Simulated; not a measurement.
# N2Nb, PBEsol with spin-orbit coupling: a self-consistent calculation at fixed positions

Program: an electronic-structure code (development build), plane waves with its own PAW datasets. The cell is a known structure type with other elements put in, at an estimated volume. It was generated, and needn't be a real material.

## Input

Lengths are in Å, energies in eV and positions fractional. Keys for the starting density, mixing and convergence are left out.

```yaml
crystal:
  lattice:
    - [3.265858, 0.0, 0.0]
    - [-1.632929, 2.82831719, 0.0]
    - [0.0, 0.0, 3.43387614]
  atoms:
    - { symbol: "N", position: [0.3333, 0.6667, 0.5] }
    - { symbol: "N", position: [0.6666, 0.3333, 0.5] }
    - { symbol: Nb, position: [0.0, 0.0, 0.0], spin: 1, spin_axis: [0.0, 0.0, 1.0] }
kpoints:
  mp_grid: { grid: [6, 6, 5], shift: [0.0, 0.0, 0.5] }
magnetization:
  noncollinear: true
  spin_orbit: true
scf:
  occupations: { method: fermi_dirac }
hamiltonian:
  pseudopotentials: { kind: paw_fr }
  xc: pbesol
basis:
  ecutwfc: 420
```

## Result

- Free energy: -5249.0797 eV per cell, -1749.6932 eV per atom (its zero depends on the PAW datasets)
- Energy extrapolated to zero smearing: -5249.0440 eV per cell
- Valence electrons: 23
- k-points at the start of the run: 63
- Spin: spinor wavefunctions, with every site's spin moment under 0.01 μB

Electrons near each atom are the smooth valence density's integral over a sphere (radii in Å: N 1.02, Nb 1.40). The spheres may overlap, only waves up to 11 Å⁻¹ are summed, and the values aren't ionic charges.

| Atom | Electrons |
|---|---|
| N 1 | 4.65 |
| N 2 | 4.65 |
| Nb 3 | 11.09 |

Long-wave Fourier components of the smooth valence density, as its integral over the cell times exp(-iG·r), in electrons:

| h k l | d, Å | Re | Im |
|---|---|---|---|
| 0 0 1 | 3.434 | 0.50 | 0.00 |
| 0 1 0 | 2.828 | 3.13 | 0.00 |
| 1 0 0 | 2.828 | 3.13 | 0.00 |
| 1 -1 0 | 2.828 | 3.13 | 0.00 |
| 0 1 1 | 2.183 | 6.60 | 0.00 |
| 0 1 -1 | 2.183 | 6.60 | 0.00 |
| 1 0 1 | 2.183 | 6.60 | 0.00 |
| 1 0 -1 | 2.183 | 6.60 | 0.00 |
| 1 -1 1 | 2.183 | 6.60 | 0.00 |
| 1 -1 -1 | 2.183 | 6.60 | 0.00 |
| 0 0 2 | 1.717 | 5.40 | 0.00 |
| 1 1 0 | 1.633 | 5.00 | 0.00 |
| 1 -2 0 | 1.633 | 5.00 | 0.00 |
| 2 -1 0 | 1.633 | 5.00 | 0.00 |

This state isn't known to be the ground state.
